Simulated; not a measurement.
# Ba4W2O12Fe2, PBE +U: a self-consistent calculation at fixed positions

Program: an electronic-structure code (development build), plane waves with its own PAW datasets. The cell matches entry 1533031 of the Crystallography Open Database, at 0.961 times its volume per atom.

## Input

Lengths are in Å, energies in eV and positions fractional. Keys for the starting density, mixing and convergence are left out.

```yaml
crystal:
  lattice:
    - [4.0136827, 8.02736539, 4.0136827]
    - [4.0136827, 0.0, 4.0136827]
    - [-4.0136827, 0.0, 4.0136827]
  atoms:
    - { symbol: Ba, position: [0.25, 0.25, 0.0] }
    - { symbol: Ba, position: [0.75, 0.25, 0.5] }
    - { symbol: Ba, position: [0.25, 0.75, 0.5] }
    - { symbol: Ba, position: [0.75, 0.75, 0.0] }
    - { symbol: W, position: [0.0, 0.0, 0.0], spin: 1.0 }
    - { symbol: W, position: [0.5, 0.0, 0.5], spin: 1.0 }
    - { symbol: O, position: [0.0, 0.2318, 0.7682] }
    - { symbol: O, position: [0.5, 0.2318, 0.2682] }
    - { symbol: O, position: [0.2318, 0.7682, 0.0] }
    - { symbol: O, position: [0.7318, 0.7682, 0.5] }
    - { symbol: O, position: [0.0, 0.7682, 0.2318] }
    - { symbol: O, position: [0.5, 0.7682, 0.7318] }
    - { symbol: O, position: [0.2682, 0.2318, 0.5] }
    - { symbol: O, position: [0.7682, 0.2318, 0.0] }
    - { symbol: O, position: [0.0, 0.2318, 0.2318] }
    - { symbol: O, position: [0.5, 0.2318, 0.7318] }
    - { symbol: O, position: [0.0, 0.7682, 0.7682] }
    - { symbol: O, position: [0.5, 0.7682, 0.2682] }
    - { symbol: Fe, position: [0.0, 0.5, 0.5], spin: 4.0 }
    - { symbol: Fe, position: [0.5, 0.5, 0.0], spin: 4.0 }
kpoints:
  mp_grid: { grid: [3, 4, 3], shift: [0.0, 0.0, 0.5] }
magnetization:
  spin_polarized: true
scf:
  occupations: { method: fermi_dirac }
hamiltonian:
  pseudopotentials: { kind: paw }
  xc: pbe
  hubbard:
    projectors: all-electron-ortho-atomic
    sites:
      - { species: Fe, l: d, u_eff: 5.51 }
      - { species: W, l: d, u_eff: 1.79 }
basis:
  ecutwfc: 420
```

## Result

- Free energy: -60347.4239 eV per cell, -3017.3712 eV per atom (its zero depends on the PAW datasets)
- Energy extrapolated to zero smearing: -60347.4239 eV per cell
- Valence electrons: 172
- k-points at the start of the run: 19 (the crystal's symmetry wasn't imposed)
- Spin: collinear
- Total spin moment of the cell: about 8.0 μB

Electrons near each atom are the smooth valence density's integral over a sphere (radii in Å: Ba 1.40, W 1.40, O 0.95, Fe 1.40). The spheres may overlap, only waves up to 11 Å⁻¹ are summed, and the values aren't ionic charges. The spin moments are the program's own, from other spheres that don't overlap.

| Atom | Electrons | Spin moment, μB |
|---|---|---|
| Ba 1 | 7.43 | 0.00 |
| Ba 2 | 7.43 | 0.00 |
| Ba 3 | 7.43 | 0.00 |
| Ba 4 | 7.43 | 0.00 |
| W 5 | 14.24 | 0.01 |
| W 6 | 14.24 | 0.01 |
| O 7 | 5.81 | 0.03 |
| O 8 | 5.81 | 0.03 |
| O 9 | 5.81 | 0.03 |
| O 10 | 5.81 | 0.03 |
| O 11 | 5.81 | 0.03 |
| O 12 | 5.81 | 0.03 |
| O 13 | 5.81 | 0.03 |
| O 14 | 5.81 | 0.03 |
| O 15 | 5.81 | 0.03 |
| O 16 | 5.81 | 0.03 |
| O 17 | 5.81 | 0.03 |
| O 18 | 5.81 | 0.03 |
| Fe 19 | 15.31 | 3.50 |
| Fe 20 | 15.31 | 3.50 |

Long-wave Fourier components of the smooth valence density, as its integral over the cell times exp(-iG·r), in electrons:

| h k l | d, Å | Re | Im |
|---|---|---|---|
| 0 1 0 | 4.635 | 0.69 | 0.00 |
| 1 0 1 | 4.635 | 0.66 | 0.00 |
| 1 0 -1 | 4.635 | 0.72 | 0.00 |
| 2 1 0 | 4.635 | 0.69 | 0.00 |
| 1 1 1 | 4.014 | 44.4 | 0.00 |
| 1 1 -1 | 4.014 | 44.4 | 0.00 |
| 2 0 0 | 4.014 | 44.4 | 0.00 |
| 0 1 -1 | 3.590 | -0.10 | 0.00 |
| 2 1 1 | 3.590 | 0.10 | 0.00 |
| 3 1 0 | 3.277 | -0.08 | 0.00 |
| 1 -1 0 | 3.277 | 0.08 | 0.00 |
| 0 0 2 | 2.838 | 31.0 | 0.00 |
| 2 2 0 | 2.838 | 31.0 | 0.00 |
| 3 1 -1 | 2.838 | 30.9 | 0.00 |

This state isn't known to be the ground state.
